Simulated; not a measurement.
# Ca2Al4, PBE: a self-consistent calculation at fixed positions

Program: an electronic-structure code (development build), plane waves with its own PAW datasets. The cell is a crystal's, with a point defect. It was generated, and needn't be a real material.

## Input

Lengths are in Å, energies in eV and positions fractional. Keys for the starting density, mixing and convergence are left out.

```yaml
crystal:
  lattice:
    - [0.001366, 3.870542, 3.978417]
    - [4.079242, -0.012999, 3.992782]
    - [4.182529, 3.988194, -0.116286]
  atoms:
    - { symbol: Ca, position: [0.116646, 0.147438, 0.12752] }
    - { symbol: Al, position: [0.902119, 0.878553, 0.844158] }
    - { symbol: Al, position: [0.510228, 0.509237, 0.512624] }
    - { symbol: Ca, position: [0.020342, 0.464739, 0.487909] }
    - { symbol: Al, position: [0.527317, 0.50911, 0.970106] }
    - { symbol: Al, position: [0.530976, 0.001626, 0.506626] }
kpoints:
  mp_grid: { grid: [4, 4, 4], shift: [0.0, 0.0, 0.5] }
magnetization:
  spin_polarized: false
scf:
  occupations: { method: fermi_dirac }
  lower_state_search: "off"
hamiltonian:
  pseudopotentials: { kind: paw }
  xc: pbe
basis:
  ecutwfc: 420
```

## Result

- Free energy: -5782.8587 eV per cell, -963.8098 eV per atom (its zero depends on the PAW datasets)
- Energy extrapolated to zero smearing: -5782.7823 eV per cell
- Valence electrons: 32
- k-points at the start of the run: 32
- Spin: not polarised

Electrons near each atom are the smooth valence density's integral over a sphere (radii in Å: Ca 1.40, Al 1.40). The spheres may overlap, only waves up to 11 Å⁻¹ are summed, and the values aren't ionic charges.

| Atom | Electrons |
|---|---|
| Ca 1 | 8.48 |
| Al 2 | 1.76 |
| Al 3 | 2.05 |
| Ca 4 | 8.79 |
| Al 5 | 2.00 |
| Al 6 | 2.03 |

Long-wave Fourier components of the smooth valence density, as the integral over the cell of the density times exp(-iG·r), in electrons:

| h k l | d, Å | Re | Im |
|---|---|---|---|
| 0 0 1 | 4.788 | -3.17 | -4.16 |
| 0 1 0 | 4.631 | -3.35 | -6.41 |
| 1 1 1 | 4.608 | 2.11 | -2.46 |
| 1 0 0 | 4.603 | 9.67 | -4.40 |
| 0 1 1 | 4.128 | 4.19 | -3.89 |
| 1 1 0 | 4.041 | -6.12 | -6.54 |
| 1 0 1 | 3.933 | -5.47 | -5.75 |
| 1 0 -1 | 2.924 | 0.98 | 1.39 |
| 1 1 2 | 2.885 | -10.6 | -0.66 |
| 0 1 -1 | 2.865 | 10.7 | 0.15 |
| 1 2 1 | 2.853 | -10.2 | -0.92 |
| 1 -1 0 | 2.812 | 0.95 | 2.71 |
| 2 1 1 | 2.774 | -0.67 | 0.64 |
| 0 1 2 | 2.516 | -8.53 | -4.46 |

This state isn't known to be the ground state.
